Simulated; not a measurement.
# Zr2Au, a composed functional: a self-consistent calculation at fixed positions

Program: an electronic-structure code (development build), plane waves with its own PAW datasets. The cell is a known structure type with other elements put in, then strained and with its atoms displaced. It was generated, and needn't be a real material.

## Input

Lengths are in Å, energies in eV and positions fractional. Keys for the starting density, mixing and convergence are left out.

```yaml
crystal:
  lattice:
    - [0.009137, 3.394179, -0.029942]
    - [3.421272, 0.009137, -0.026169]
    - [1.758277, 1.750943, -5.732931]
  atoms:
    - { symbol: Zr, position: [0.367784, 0.391119, 0.322025] }
    - { symbol: Zr, position: [0.521824, 0.684791, 0.699048] }
    - { symbol: Au, position: [0.058363, 0.01005, 0.94701] }
kpoints:
  mp_grid: { grid: [6, 6, 3], shift: [0.5, 0.0, 0.5] }
magnetization:
  spin_polarized: false
scf:
  occupations: { method: gaussian, width: 0.0703 }
  lower_state_search: "off"
hamiltonian:
  pseudopotentials: { kind: paw }
  xc: { exchange: rpbe, correlation: pbe }
basis:
  ecutwfc: 420
```

## Result

- Free energy: -21544.6332 eV per cell, -7181.5444 eV per atom (its zero depends on the PAW datasets)
- Energy extrapolated to zero smearing: -21544.6311 eV per cell
- Valence electrons: 43
- k-points at the start of the run: 54
- Spin: not polarised

Electrons near each atom are the smooth valence density's integral over a sphere (radii in Å: Zr 1.40, Au 1.40). The spheres may overlap, only waves up to 11 Å⁻¹ are summed, and the values aren't ionic charges.

| Atom | Electrons |
|---|---|
| Zr 1 | 9.91 |
| Zr 2 | 10.27 |
| Au 3 | 18.10 |

Long-wave Fourier components of the smooth valence density, as its integral over the cell times exp(-iG·r), in electrons:

| h k l | d, Å | Re | Im |
|---|---|---|---|
| 0 0 1 | 5.704 | 8.25 | 5.88 |
| 0 1 1 | 3.291 | 5.83 | 5.34 |
| 1 0 1 | 3.268 | 11.4 | -0.84 |
| 0 1 0 | 3.263 | 4.98 | 1.13 |
| 1 0 0 | 3.237 | 0.97 | -8.39 |
| 0 0 2 | 2.852 | 0.96 | 8.00 |
| 0 1 2 | 2.562 | 17.0 | 2.25 |
| 1 0 2 | 2.554 | 18.4 | 4.83 |
| 0 1 -1 | 2.524 | 17.9 | -5.30 |
| 1 0 -1 | 2.510 | 13.9 | -3.43 |
| 1 1 1 | 2.416 | 16.7 | -0.57 |
| 1 -1 0 | 2.403 | 15.3 | 1.59 |
| 1 1 2 | 2.243 | 1.89 | 2.12 |
| 1 -1 1 | 2.216 | 3.37 | -2.55 |

This state isn't known to be the ground state.
